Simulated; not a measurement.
# Sr2Ni2O4, a composed functional: a self-consistent calculation at fixed positions

Program: an electronic-structure code (development build), plane waves with its own PAW datasets. The cell is disordered. It was generated, and needn't be a real material.

## Input

Lengths are in Å, energies in eV and positions fractional. Keys for the starting density, mixing and convergence are left out.

```yaml
crystal:
  lattice:
    - [5.06131, -1.369541, -0.162142]
    - [-0.162431, 4.955118, 0.348239]
    - [-1.32865, 0.278932, 5.139838]
  atoms:
    - { symbol: Sr, position: [0.675072, 0.167447, 0.156617] }
    - { symbol: Sr, position: [0.223115, 0.551073, 0.942006] }
    - { symbol: Ni, position: [0.756813, 0.795709, 0.812553] }
    - { symbol: Ni, position: [0.020105, 0.798579, 0.42] }
    - { symbol: O, position: [0.709908, 0.272724, 0.652534] }
    - { symbol: O, position: [0.454836, 0.961167, 0.537593] }
    - { symbol: O, position: [0.537633, 0.626859, 0.425212] }
    - { symbol: O, position: [0.140025, 0.418342, 0.465313] }
kpoints:
  mp_grid: { grid: [4, 4, 4], shift: [0.0, 0.0, 0.0] }
magnetization:
  spin_polarized: false
scf:
  occupations: { method: methfessel_paxton, width: 0.1257 }
  lower_state_search: "off"
hamiltonian:
  pseudopotentials: { kind: paw }
  xc:
    exchange: { pbe: { weight: 1.0, kappa: 0.596, mu: 0.2201 } }
    correlation: pbe
basis:
  ecutwfc: 420
```

## Result

- Free energy: -21010.8263 eV per cell, -2626.3533 eV per atom (its zero depends on the PAW datasets)
- Energy extrapolated to zero smearing: -21010.8270 eV per cell
- Valence electrons: 80
- k-points at the start of the run: 36
- Spin: not polarised

Electrons near each atom are the smooth valence density's integral over a sphere (radii in Å: Sr 1.40, Ni 1.38, O 0.95). The spheres may overlap, only waves up to 11 Å⁻¹ are summed, and the values aren't ionic charges.

| Atom | Electrons |
|---|---|
| Sr 1 | 8.08 |
| Sr 2 | 8.09 |
| Ni 3 | 17.34 |
| Ni 4 | 17.25 |
| O 5 | 5.37 |
| O 6 | 5.42 |
| O 7 | 5.36 |
| O 8 | 5.41 |

Long-wave Fourier components of the smooth valence density, as its integral over the cell times exp(-iG·r), in electrons:

| h k l | d, Å | Re | Im |
|---|---|---|---|
| 0 0 1 | 5.090 | -15.8 | 5.73 |
| 1 0 0 | 4.841 | 6.41 | 14.2 |
| 0 1 0 | 4.745 | 2.00 | 23.8 |
| 1 0 -1 | 4.078 | 5.33 | 10.9 |
| 1 -1 0 | 3.968 | 2.24 | 0.02 |
| 1 -1 -1 | 3.605 | 10.0 | 3.86 |
| 0 1 1 | 3.558 | -8.66 | -6.25 |
| 0 1 -1 | 3.389 | 3.42 | -7.15 |
| 1 0 1 | 3.125 | -18.2 | 1.71 |
| 1 1 0 | 3.006 | -5.16 | 21.3 |
| 1 -1 1 | 2.803 | -4.56 | 19.1 |
| 1 1 -1 | 2.751 | -6.62 | 13.7 |
| 0 0 2 | 2.545 | 6.85 | 17.8 |
| 1 0 -2 | 2.542 | 3.08 | -31.1 |

This state isn't known to be the ground state.
